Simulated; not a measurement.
# O4K2F2S2, a composed functional: a self-consistent calculation at fixed positions

Program: an electronic-structure code (development build), plane waves with its own PAW datasets. The cell matches entry 1521393 of the Crystallography Open Database, at 1.028 times its volume per atom.

## Input

Lengths are in Å, energies in eV and positions fractional. Keys for the starting density, mixing and convergence are left out.

```yaml
crystal:
  lattice:
    - [7.027293, 0.0, 0.0]
    - [0.0, 5.71611, 0.0]
    - [-1.431813, 0.0, 4.47837]
  atoms:
    - { symbol: O, position: [0.6891, 0.0363, 0.3323] }
    - { symbol: O, position: [0.3109, 0.5363, 0.6677] }
    - { symbol: O, position: [0.3109, 0.9637, 0.6677] }
    - { symbol: O, position: [0.6891, 0.4637, 0.3323] }
    - { symbol: K, position: [0.2894, 0.25, 0.1517] }
    - { symbol: K, position: [0.7106, 0.75, 0.8483] }
    - { symbol: F, position: [0.8814, 0.25, 0.7818] }
    - { symbol: F, position: [0.1186, 0.75, 0.2182] }
    - { symbol: S, position: [0.8278, 0.25, 0.4245] }
    - { symbol: S, position: [0.1722, 0.75, 0.5755] }
kpoints:
  mp_grid: { grid: [3, 3, 4], shift: [0.0, 0.0, 0.5] }
magnetization:
  spin_polarized: false
scf:
  occupations: { method: gaussian, width: 0.0203 }
  lower_state_search: "off"
hamiltonian:
  pseudopotentials: { kind: paw }
  xc: { exchange: { slater: 0.54, rpbe: 0.46 }, correlation: vwn5 }
basis:
  ecutwfc: 420
```

## Result

- Free energy: -8716.4153 eV per cell, -871.6415 eV per atom (its zero depends on the PAW datasets)
- Energy extrapolated to zero smearing: -8716.4153 eV per cell
- Valence electrons: 68
- k-points at the start of the run: 12
- Spin: not polarised

Electrons near each atom are the smooth valence density's integral over a sphere (radii in Å: O 0.95, K 1.40, F 0.96, S 1.32). The spheres may overlap, only waves up to 11 Å⁻¹ are summed, and the values aren't ionic charges.

| Atom | Electrons |
|---|---|
| O 1 | 5.81 |
| O 2 | 5.81 |
| O 3 | 5.81 |
| O 4 | 5.81 |
| K 5 | 7.82 |
| K 6 | 7.82 |
| F 7 | 6.81 |
| F 8 | 6.81 |
| S 9 | 7.77 |
| S 10 | 7.77 |

Long-wave Fourier components of the smooth valence density, as its integral over the cell times exp(-iG·r), in electrons:

| h k l | d, Å | Re | Im |
|---|---|---|---|
| 1 0 0 | 6.694 | 1.92 | 0.00 |
| 0 0 1 | 4.478 | -7.27 | 0.00 |
| 1 0 -1 | 4.391 | -1.02 | 0.00 |
| 1 1 0 | 4.347 | 6.57 | 0.00 |
| 1 -1 0 | 4.347 | -6.57 | 0.00 |
| 0 1 1 | 3.525 | -4.68 | 0.00 |
| 0 1 -1 | 3.525 | 4.68 | 0.00 |
| 1 1 -1 | 3.482 | -22.0 | 0.00 |
| 1 -1 -1 | 3.482 | 22.0 | 0.00 |
| 2 0 0 | 3.347 | -25.5 | 0.00 |
| 1 0 1 | 3.288 | 2.66 | 0.00 |
| 2 0 -1 | 3.186 | 19.5 | 0.00 |
| 2 1 0 | 2.888 | 16.1 | 0.00 |
| 2 -1 0 | 2.888 | -16.1 | 0.00 |

This state isn't known to be the ground state.
